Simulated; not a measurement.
# Te4Ir4Br4, PBEsol: a self-consistent calculation at fixed positions

Program: an electronic-structure code (development build), plane waves with its own PAW datasets. The cell is a known structure type with other elements put in, at an estimated volume. It was generated, and needn't be a real material.

## Input

Lengths are in Å, energies in eV and positions fractional. Keys for the starting density, mixing and convergence are left out.

```yaml
crystal:
  lattice:
    - [6.933121, 0.0, 0.0]
    - [0.0, 7.147246, 0.0]
    - [3.285856, 0.0, 6.973607]
  atoms:
    - { symbol: Te, position: [0.7758, 0.1308, 0.4414] }
    - { symbol: Te, position: [0.7242, 0.6308, 0.0586] }
    - { symbol: Te, position: [0.2242, 0.8692, 0.5586] }
    - { symbol: Te, position: [0.2758, 0.3692, 0.9414] }
    - { symbol: Ir, position: [0.8575, 0.3006, 0.1181] }
    - { symbol: Ir, position: [0.6425, 0.8006, 0.3819] }
    - { symbol: Ir, position: [0.1425, 0.6994, 0.8819] }
    - { symbol: Ir, position: [0.3575, 0.1994, 0.6181] }
    - { symbol: Br, position: [0.767, 0.1026, 0.9163] }
    - { symbol: Br, position: [0.733, 0.6026, 0.5837] }
    - { symbol: Br, position: [0.233, 0.8974, 0.0837] }
    - { symbol: Br, position: [0.267, 0.3974, 0.4163] }
kpoints:
  mp_grid: { grid: [3, 3, 3], shift: [0.5, 0.5, 0.0] }
magnetization:
  spin_polarized: false
scf:
  occupations: { method: cold, width: 0.0359 }
  lower_state_search: "off"
hamiltonian:
  pseudopotentials: { kind: paw }
  xc: pbesol
basis:
  ecutwfc: 420
```

## Result

- Free energy: -85743.9222 eV per cell, -7145.3268 eV per atom (its zero depends on the PAW datasets)
- Energy extrapolated to zero smearing: -85743.9208 eV per cell
- Valence electrons: 160
- k-points at the start of the run: 10
- Spin: not polarised

Electrons near each atom are the smooth valence density's integral over a sphere (radii in Å: Te 1.40, Ir 1.40, Br 1.40). The spheres may overlap, only waves up to 11 Å⁻¹ are summed, and the values aren't ionic charges.

| Atom | Electrons |
|---|---|
| Te 1 | 14.07 |
| Te 2 | 14.07 |
| Te 3 | 14.07 |
| Te 4 | 14.07 |
| Ir 5 | 15.90 |
| Ir 6 | 15.90 |
| Ir 7 | 15.90 |
| Ir 8 | 15.90 |
| Br 9 | 6.09 |
| Br 10 | 6.09 |
| Br 11 | 6.09 |
| Br 12 | 6.09 |

Long-wave Fourier components of the smooth valence density, as its integral over the cell times exp(-iG·r), in electrons:

| h k l | d, Å | Re | Im |
|---|---|---|---|
| 1 0 1 | 6.144 | 60.5 | 0.00 |
| 0 1 1 | 4.991 | -31.0 | 0.00 |
| 0 1 -1 | 4.991 | -31.0 | 0.00 |
| 1 1 0 | 4.714 | -3.47 | 0.00 |
| 1 -1 0 | 4.714 | -3.47 | 0.00 |
| 1 1 1 | 4.659 | -17.1 | 0.00 |
| 1 -1 1 | 4.659 | 17.1 | 0.00 |
| 1 0 -1 | 3.908 | -16.3 | 0.00 |
| 0 2 0 | 3.574 | -36.0 | 0.00 |
| 0 0 2 | 3.487 | 42.0 | 0.00 |
| 1 1 -1 | 3.429 | 22.8 | 0.00 |
| 1 -1 -1 | 3.429 | -22.8 | 0.00 |
| 1 1 2 | 3.366 | -35.4 | 0.00 |
| 1 -1 2 | 3.366 | -35.4 | 0.00 |

This state isn't known to be the ground state.
